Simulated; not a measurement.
# Te4AgZnAl, PBE: a self-consistent calculation at fixed positions

Program: an electronic-structure code (development build), plane waves with its own PAW datasets. The cell is a crystal's, with a point defect. It was generated, and needn't be a real material.

## Input

Lengths are in Å, energies in eV and positions fractional. Keys for the starting density, mixing and convergence are left out.

```yaml
crystal:
  lattice:
    - [-0.022032, 6.008646, 0.014652]
    - [6.092944, -0.022032, 0.008927]
    - [3.026389, 2.978426, -6.14831]
  atoms:
    - { symbol: Te, position: [0.41565, 0.370186, 0.759301] }
    - { symbol: Te, position: [0.60788, 0.12465, 0.260187] }
    - { symbol: Te, position: [0.884392, 0.867549, 0.757578] }
    - { symbol: Te, position: [0.129202, 0.623048, 0.247759] }
    - { symbol: Ag, position: [0.001784, 0.025415, 0.003199] }
    - { symbol: Zn, position: [0.76611, 0.249304, 0.509812] }
    - { symbol: Al, position: [0.524053, 0.528488, 0.976188] }
kpoints:
  mp_grid: { grid: [4, 4, 3], shift: [0.5, 0.0, 0.5] }
magnetization:
  spin_polarized: false
scf:
  occupations: { method: fermi_dirac, width: 0.0161 }
  lower_state_search: "off"
hamiltonian:
  pseudopotentials: { kind: paw }
  xc: pbe
basis:
  ecutwfc: 420
```

## Result

- Free energy: -39367.6337 eV per cell, -5623.9477 eV per atom (its zero depends on the PAW datasets)
- Energy extrapolated to zero smearing: -39367.6306 eV per cell
- Valence electrons: 98
- k-points at the start of the run: 24
- Spin: not polarised

Electrons near each atom are the smooth valence density's integral over a sphere (radii in Å: Te 1.40, Ag 1.40, Zn 1.40, Al 1.40). The spheres may overlap, only waves up to 11 Å⁻¹ are summed, and the values aren't ionic charges.

| Atom | Electrons |
|---|---|
| Te 1 | 14.23 |
| Te 2 | 14.08 |
| Te 3 | 14.20 |
| Te 4 | 14.11 |
| Ag 5 | 18.15 |
| Zn 6 | 11.29 |
| Al 7 | 2.23 |

Long-wave Fourier components of the smooth valence density, as its integral over the cell times exp(-iG·r), in electrons:

| h k l | d, Å | Re | Im |
|---|---|---|---|
| 0 0 1 | 6.160 | 8.98 | 0.60 |
| 0 1 0 | 5.468 | 14.4 | -12.8 |
| 0 1 1 | 5.455 | 14.1 | 8.11 |
| 1 0 0 | 5.411 | 13.1 | 11.3 |
| 1 0 1 | 5.390 | 10.2 | -11.8 |
| 1 -1 0 | 4.294 | 6.12 | -2.10 |
| 1 1 1 | 4.263 | 6.92 | 3.03 |
| 1 -1 -1 | 3.525 | 21.9 | -40.3 |
| 1 -1 1 | 3.520 | 28.7 | 42.2 |
| 1 1 0 | 3.514 | 25.1 | 38.7 |
| 1 1 2 | 3.496 | 18.5 | -46.5 |
| 0 1 -1 | 3.410 | 11.8 | 7.75 |
| 0 1 2 | 3.401 | 13.2 | -10.8 |
| 1 0 -1 | 3.398 | 15.8 | -8.73 |

This state isn't known to be the ground state.
